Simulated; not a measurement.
# Cl3Sn, a composed functional: a self-consistent calculation at fixed positions

Program: an electronic-structure code (development build), plane waves with its own PAW datasets. The system is an isolated atom, molecule or cluster in a periodic box.

## Input

Lengths are in Å, energies in eV and positions fractional. Keys for the starting density, mixing and convergence are left out.

```yaml
crystal:
  lattice:
    - [13.805458, 0.0, 0.0]
    - [0.0, 13.805458, 0.0]
    - [0.0, 0.0, 13.805458]
  atoms:
    - { symbol: Cl, position: [0.5, 0.5, 0.5] }
    - { symbol: Sn, position: [0.5, 0.5, 0.671118598] }
    - { symbol: Cl, position: [0.671118598, 0.5, 0.671118598] }
    - { symbol: Cl, position: [0.5, 0.328881402, 0.671118598] }
kpoints:
  mp_grid: { grid: [1, 1, 1], shift: [0.0, 0.0, 0.0] }
magnetization:
  spin_polarized: true
scf:
  occupations: { method: fermi_dirac }
hamiltonian:
  pseudopotentials: { kind: paw }
  xc:
    exchange: { pbe: { weight: 1.0, kappa: 0.607, mu: 0.1586 } }
    correlation: pbe
basis:
  ecutwfc: 420
```

## Result

- Free energy: -9165.0121 eV per cell, -2291.2530 eV per atom (its zero depends on the PAW datasets)
- Energy extrapolated to zero smearing: -9164.9819 eV per cell
- Valence electrons: 35
- k-points at the start of the run: 1
- Spin: collinear
- Total spin moment of the cell: about 0.9 μB

Electrons near each atom are the smooth valence density's integral over a sphere (radii in Å: Cl 1.28, Sn 1.40). The spheres may overlap, only waves up to 11 Å⁻¹ are summed, and the values aren't ionic charges. The spin moments are the program's own, from other spheres that don't overlap.

| Atom | Electrons | Spin moment, μB |
|---|---|---|
| Cl 1 | 6.16 | 0.12 |
| Sn 2 | 12.23 | 0.12 |
| Cl 3 | 6.16 | 0.12 |
| Cl 4 | 6.16 | 0.12 |

Long-wave Fourier components of the smooth valence density, as its integral over the cell times exp(-iG·r), in electrons:

| h k l | d, Å | Re | Im |
|---|---|---|---|
| 0 0 1 | 13.806 | -19.7 | 23.7 |
| 0 1 0 | 13.806 | -30.2 | -6.10 |
| 1 0 0 | 13.806 | -30.2 | 6.10 |
| 0 1 1 | 9.762 | 22.6 | -17.1 |
| 0 1 -1 | 9.762 | 12.2 | 22.6 |
| 1 0 1 | 9.762 | 12.2 | -22.6 |
| 1 0 -1 | 9.762 | 22.6 | 17.1 |
| 1 1 0 | 9.762 | 25.7 | 0.00 |
| 1 -1 0 | 9.762 | 25.8 | -11.8 |
| 1 1 1 | 7.971 | -15.3 | 16.3 |
| 1 1 -1 | 7.971 | -15.3 | -16.3 |
| 1 -1 1 | 7.971 | -5.25 | 21.7 |
| 1 -1 -1 | 7.971 | -25.3 | -10.9 |
| 0 0 2 | 6.903 | -7.12 | -20.5 |

This state isn't known to be the ground state.
